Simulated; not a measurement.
# F6CdPtB2Os3Lu, r2SCAN: a self-consistent calculation at fixed positions

Program: an electronic-structure code (development build), plane waves with its own PAW datasets. The cell is a stack of two films. It was generated, and needn't be a real material.

## Input

Lengths are in Å, energies in eV and positions fractional. Keys for the starting density, mixing and convergence are left out.

```yaml
crystal:
  lattice:
    - [5.424724, -0.047957, 0.0531]
    - [-2.483739, 4.662515, -0.100149]
    - [0.076782, -0.132248, 8.141001]
  atoms:
    - { symbol: F, position: [0.073236, 0.458726, 0.188667] }
    - { symbol: F, position: [0.147239, 0.011839, 0.372167] }
    - { symbol: F, position: [0.998406, 0.98082, 0.042802] }
    - { symbol: F, position: [0.471504, 0.04384, 0.112051] }
    - { symbol: F, position: [0.620699, 0.09269, 0.496843] }
    - { symbol: F, position: [0.522372, 0.514516, 0.307488] }
    - { symbol: Cd, position: [0.860677, 0.544534, 0.446281] }
    - { symbol: Pt, position: [0.244181, 0.273008, 0.163316] }
    - { symbol: B, position: [0.469599, 0.954626, 0.656761] }
    - { symbol: B, position: [0.778029, 0.628347, 0.644111] }
    - { symbol: Os, position: [0.62597, 0.258775, 0.829993] }
    - { symbol: Os, position: [0.639967, 0.766638, 0.84051] }
    - { symbol: Os, position: [0.113822, 0.762595, 0.825465] }
    - { symbol: Lu, position: [0.155729, 0.276817, 0.660706] }
kpoints:
  mp_grid: { grid: [4, 4, 3], shift: [0.0, 0.0, 0.5] }
magnetization:
  spin_polarized: false
scf:
  occupations: { method: fermi_dirac }
  lower_state_search: "off"
hamiltonian:
  pseudopotentials: { kind: paw }
  xc: r2scan
basis:
  ecutwfc: 500
```

## Result

- Free energy: -74900.7679 eV per cell, -5350.0549 eV per atom (its zero depends on the PAW datasets)
- Energy extrapolated to zero smearing: -74900.6324 eV per cell
- Valence electrons: 159
- k-points at the start of the run: 26
- Spin: not polarised

Electrons near each atom are the smooth valence density's integral over a sphere (radii in Å: F 0.96, Cd 1.40, Pt 1.40, B 1.15, Os 1.40, Lu 1.40). The spheres may overlap, only waves up to 11 Å⁻¹ are summed, and the values aren't ionic charges.

| Atom | Electrons |
|---|---|
| F 1 | 7.01 |
| F 2 | 6.71 |
| F 3 | 6.89 |
| F 4 | 6.67 |
| F 5 | 6.79 |
| F 6 | 6.85 |
| Cd 7 | 19.17 |
| Pt 8 | 18.57 |
| B 9 | 3.42 |
| B 10 | 3.63 |
| Os 11 | 15.08 |
| Os 12 | 15.03 |
| Os 13 | 14.97 |
| Lu 14 | 22.78 |

Long-wave Fourier components of the smooth valence density, as its integral over the cell times exp(-iG·r), in electrons:

| h k l | d, Å | Re | Im |
|---|---|---|---|
| 0 0 1 | 8.137 | -2.50 | 18.2 |
| 1 0 0 | 4.765 | 12.3 | -10.4 |
| 0 1 0 | 4.639 | -7.76 | -21.3 |
| 1 -1 0 | 4.598 | 14.5 | -13.5 |
| 1 0 1 | 4.115 | -19.6 | -9.15 |
| 1 0 -1 | 4.109 | -2.47 | -7.57 |
| 0 1 -1 | 4.087 | 23.3 | -0.30 |
| 0 0 2 | 4.068 | -19.0 | 2.93 |
| 1 -1 1 | 4.062 | -2.23 | -0.18 |
| 0 1 1 | 3.975 | 9.64 | 12.6 |
| 1 -1 -1 | 3.947 | 9.78 | 11.6 |
| 0 1 -2 | 3.109 | 44.7 | 13.9 |
| 1 -1 2 | 3.099 | 16.0 | -28.4 |
| 1 0 2 | 3.096 | -28.9 | 12.0 |

This state isn't known to be the ground state.
